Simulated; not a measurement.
# Cs2Hg2F6, r2SCAN: a self-consistent calculation at fixed positions

Program: an electronic-structure code (development build), plane waves with its own PAW datasets. The cell is a known structure type with other elements put in, at an estimated volume, with no exact symmetry. It was generated, and needn't be a real material.

## Input

Lengths are in Å, energies in eV and positions fractional. Keys for the starting density, mixing and convergence are left out.

```yaml
crystal:
  lattice:
    - [9.33325555, -0.00489691, 0.02387772]
    - [-0.00244845, 4.62057565, 0.00191434]
    - [0.01193836, 0.00191434, 4.59933418]
  atoms:
    - { symbol: Cs, position: [0.993809, 0.00026, 0.965464] }
    - { symbol: Cs, position: [0.49815, 0.014962, 0.973597] }
    - { symbol: Hg, position: [0.245446, 0.478607, 0.492135] }
    - { symbol: Hg, position: [0.744176, 0.51753, 0.492416] }
    - { symbol: F, position: [0.004571, 0.515137, 0.486965] }
    - { symbol: F, position: [0.508293, 0.507431, 0.499407] }
    - { symbol: F, position: [0.253433, 0.030543, 0.518216] }
    - { symbol: F, position: [0.749411, 0.99578, 0.504099] }
    - { symbol: F, position: [0.239496, 0.504416, 0.997076] }
    - { symbol: F, position: [0.752062, 0.512689, 0.98758] }
kpoints:
  mp_grid: { grid: [2, 4, 4], shift: [0.0, 0.5, 0.5] }
magnetization:
  spin_polarized: false
scf:
  occupations: { method: fermi_dirac }
  lower_state_search: "off"
hamiltonian:
  pseudopotentials: { kind: paw }
  xc: r2scan
basis:
  ecutwfc: 500
```

## Result

- Free energy: -43890.2976 eV per cell, -4389.0298 eV per atom (its zero depends on the PAW datasets)
- Energy extrapolated to zero smearing: -43890.2976 eV per cell
- Valence electrons: 100
- k-points at the start of the run: 16
- Spin: not polarised

Electrons near each atom are the smooth valence density's integral over a sphere (radii in Å: Cs 1.40, Hg 1.40, F 0.96). The spheres may overlap, only waves up to 11 Å⁻¹ are summed, and the values aren't ionic charges.

| Atom | Electrons |
|---|---|
| Cs 1 | 6.68 |
| Cs 2 | 6.68 |
| Hg 3 | 18.41 |
| Hg 4 | 18.37 |
| F 5 | 6.68 |
| F 6 | 6.69 |
| F 7 | 6.71 |
| F 8 | 6.69 |
| F 9 | 6.68 |
| F 10 | 6.68 |

Long-wave Fourier components of the smooth valence density, as the integral over the cell of the density times exp(-iG·r), in electrons:

| h k l | d, Å | Re | Im |
|---|---|---|---|
| 1 0 0 | 9.333 | 0.24 | 0.40 |
| 2 0 0 | 4.667 | -33.9 | -3.02 |
| 0 1 0 | 4.621 | -33.8 | -0.35 |
| 0 0 1 | 4.599 | -34.0 | 1.48 |
| 1 -1 0 | 4.143 | 4.89 | -0.60 |
| 1 1 0 | 4.139 | -5.88 | 0.75 |
| 1 0 1 | 4.134 | 0.86 | -0.32 |
| 1 0 -1 | 4.117 | 0.64 | 0.17 |
| 2 -1 0 | 3.285 | 21.9 | 2.69 |
| 2 0 1 | 3.284 | 21.8 | 2.96 |
| 2 1 0 | 3.282 | 22.1 | 4.94 |
| 2 0 -1 | 3.267 | 22.1 | 1.42 |
| 0 1 1 | 3.261 | 21.9 | 4.07 |
| 0 1 -1 | 3.258 | 21.6 | -2.61 |

This state isn't known to be the ground state.
